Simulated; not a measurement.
# Sn4Ni4Y4, r2SCAN: a self-consistent calculation at fixed positions

Program: an electronic-structure code (development build), plane waves with its own PAW datasets. The cell is disordered. It was generated, and needn't be a real material.

## Input

Lengths are in Å, energies in eV and positions fractional. Keys for the starting density, mixing and convergence are left out.

```yaml
crystal:
  lattice:
    - [6.11416, -0.530795, 1.116215]
    - [-0.730996, 6.576165, 0.399113]
    - [0.995177, -0.005315, 7.027608]
  atoms:
    - { symbol: Sn, position: [0.280008, 0.488563, 0.815718] }
    - { symbol: Sn, position: [0.547036, 0.52061, 0.427862] }
    - { symbol: Sn, position: [0.336719, 0.141004, 0.066432] }
    - { symbol: Sn, position: [0.260266, 0.607407, 0.219158] }
    - { symbol: Ni, position: [0.132763, 0.807438, 0.964486] }
    - { symbol: Ni, position: [0.978865, 0.723545, 0.538805] }
    - { symbol: Ni, position: [0.578655, 0.914966, 0.797953] }
    - { symbol: Ni, position: [0.934198, 0.198927, 0.835448] }
    - { symbol: "Y", position: [0.316894, 0.078592, 0.561282] }
    - { symbol: "Y", position: [0.700119, 0.529156, 0.936061] }
    - { symbol: "Y", position: [0.679145, 0.927868, 0.185479] }
    - { symbol: "Y", position: [0.881407, 0.257389, 0.449943] }
kpoints:
  mp_grid: { grid: [3, 3, 3], shift: [0.0, 0.5, 0.0] }
magnetization:
  spin_polarized: false
scf:
  occupations: { method: fermi_dirac }
  lower_state_search: "off"
hamiltonian:
  pseudopotentials: { kind: paw }
  xc: r2scan
basis:
  ecutwfc: 500
```

## Result

- Free energy: -62973.3295 eV per cell, -5247.7775 eV per atom (its zero depends on the PAW datasets)
- Energy extrapolated to zero smearing: -62973.1813 eV per cell
- Valence electrons: 172
- k-points at the start of the run: 14
- Spin: not polarised

Electrons near each atom are the smooth valence density's integral over a sphere (radii in Å: Sn 1.40, Ni 1.38, Y 1.40). The spheres may overlap, only waves up to 11 Å⁻¹ are summed, and the values aren't ionic charges.

| Atom | Electrons |
|---|---|
| Sn 1 | 12.45 |
| Sn 2 | 12.49 |
| Sn 3 | 12.33 |
| Sn 4 | 12.50 |
| Ni 5 | 17.59 |
| Ni 6 | 17.30 |
| Ni 7 | 17.40 |
| Ni 8 | 17.52 |
| Y 9 | 8.89 |
| Y 10 | 8.93 |
| Y 11 | 8.99 |
| Y 12 | 8.88 |

Long-wave Fourier components of the smooth valence density, as its integral over the cell times exp(-iG·r), in electrons:

| h k l | d, Å | Re | Im |
|---|---|---|---|
| 0 0 1 | 6.698 | 16.1 | 23.2 |
| 0 1 0 | 6.480 | 3.67 | 16.2 |
| 1 0 0 | 5.794 | 4.21 | -11.6 |
| 1 0 1 | 5.333 | -10.6 | -4.43 |
| 0 1 1 | 4.930 | 19.1 | 11.2 |
| 1 -1 0 | 4.843 | -7.73 | 5.48 |
| 0 1 -1 | 4.425 | 10.3 | -12.6 |
| 1 -1 1 | 4.345 | -19.5 | 5.51 |
| 1 1 0 | 3.935 | 6.23 | 8.23 |
| 1 1 1 | 3.923 | 10.8 | -9.89 |
| 1 0 -1 | 3.807 | 2.60 | -23.7 |
| 1 -1 -1 | 3.607 | 3.81 | 15.4 |
| 1 0 2 | 3.428 | 6.38 | -3.55 |
| 0 0 2 | 3.349 | 13.1 | 23.2 |

This state isn't known to be the ground state.
